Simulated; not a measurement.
# N2H11B2, PBE: a self-consistent calculation at fixed positions

Program: an electronic-structure code (development build), plane waves with its own PAW datasets. The cell is a crystal's, with a point defect. It was generated, and needn't be a real material.

## Input

Lengths are in Å, energies in eV and positions fractional. Keys for the starting density, mixing and convergence are left out.

```yaml
crystal:
  lattice:
    - [5.463941, -0.027424, -0.002156]
    - [-0.024842, 4.950114, -0.0572]
    - [-0.001992, -0.058359, 5.029151]
  atoms:
    - { symbol: "N", position: [0.985219, 0.22605, 0.313631] }
    - { symbol: "N", position: [0.506143, 0.76052, 0.823469] }
    - { symbol: H, position: [0.010758, 0.449744, 0.344678] }
    - { symbol: H, position: [0.520914, 0.545058, 0.851898] }
    - { symbol: H, position: [0.137557, 0.14773, 0.411462] }
    - { symbol: H, position: [0.35261, 0.843661, 0.896272] }
    - { symbol: H, position: [0.852274, 0.162084, 0.38586] }
    - { symbol: H, position: [0.636989, 0.855628, 0.891677] }
    - { symbol: B, position: [0.997212, 0.186831, 0.99875] }
    - { symbol: B, position: [0.504634, 0.807746, 0.480571] }
    - { symbol: H, position: [0.985889, 0.93894, 0.928878] }
    - { symbol: H, position: [0.496138, 0.040747, 0.455882] }
    - { symbol: H, position: [0.188755, 0.263916, 0.904966] }
    - { symbol: H, position: [0.318149, 0.714881, 0.403582] }
    - { symbol: H, position: [0.8213, 0.262533, 0.889007] }
kpoints:
  mp_grid: { grid: [4, 4, 4], shift: [0.0, 0.0, 0.5] }
magnetization:
  spin_polarized: false
scf:
  occupations: { method: fermi_dirac }
  lower_state_search: "off"
hamiltonian:
  pseudopotentials: { kind: paw }
  xc: pbe
basis:
  ecutwfc: 420
```

## Result

- Free energy: -1254.5488 eV per cell, -83.6366 eV per atom (its zero depends on the PAW datasets)
- Energy extrapolated to zero smearing: -1254.4898 eV per cell
- Valence electrons: 27
- k-points at the start of the run: 32
- Spin: not polarised

Electrons near each atom are the smooth valence density's integral over a sphere (radii in Å: N 1.02, H 0.66, B 1.15). The spheres may overlap, only waves up to 11 Å⁻¹ are summed, and the values aren't ionic charges.

| Atom | Electrons |
|---|---|
| N 1 | 5.62 |
| N 2 | 5.57 |
| H 3 | 0.77 |
| H 4 | 0.83 |
| H 5 | 0.89 |
| H 6 | 0.97 |
| H 7 | 1.28 |
| H 8 | 1.18 |
| B 9 | 3.68 |
| B 10 | 3.15 |
| H 11 | 0.75 |
| H 12 | 0.82 |
| H 13 | 0.79 |
| H 14 | 0.81 |
| H 15 | 0.81 |

Long-wave Fourier components of the smooth valence density, as its integral over the cell times exp(-iG·r), in electrons:

| h k l | d, Å | Re | Im |
|---|---|---|---|
| 1 0 0 | 5.464 | 0.41 | -0.01 |
| 0 0 1 | 5.028 | 0.97 | 0.37 |
| 0 1 0 | 4.949 | 4.27 | -0.75 |
| 1 0 -1 | 3.702 | 0.97 | 8.12 |
| 1 0 1 | 3.698 | 0.39 | -6.93 |
| 1 -1 0 | 3.686 | -0.51 | 13.6 |
| 1 1 0 | 3.650 | 1.27 | -12.9 |
| 0 1 -1 | 3.569 | 6.87 | 0.56 |
| 0 1 1 | 3.487 | -6.96 | 0.24 |
| 1 -1 1 | 2.997 | 2.82 | 1.20 |
| 1 1 -1 | 2.979 | 1.04 | 0.22 |
| 1 -1 -1 | 2.950 | 2.36 | -0.56 |
| 1 1 1 | 2.929 | 1.23 | -1.14 |
| 2 0 0 | 2.732 | 9.18 | 0.89 |

This state isn't known to be the ground state.
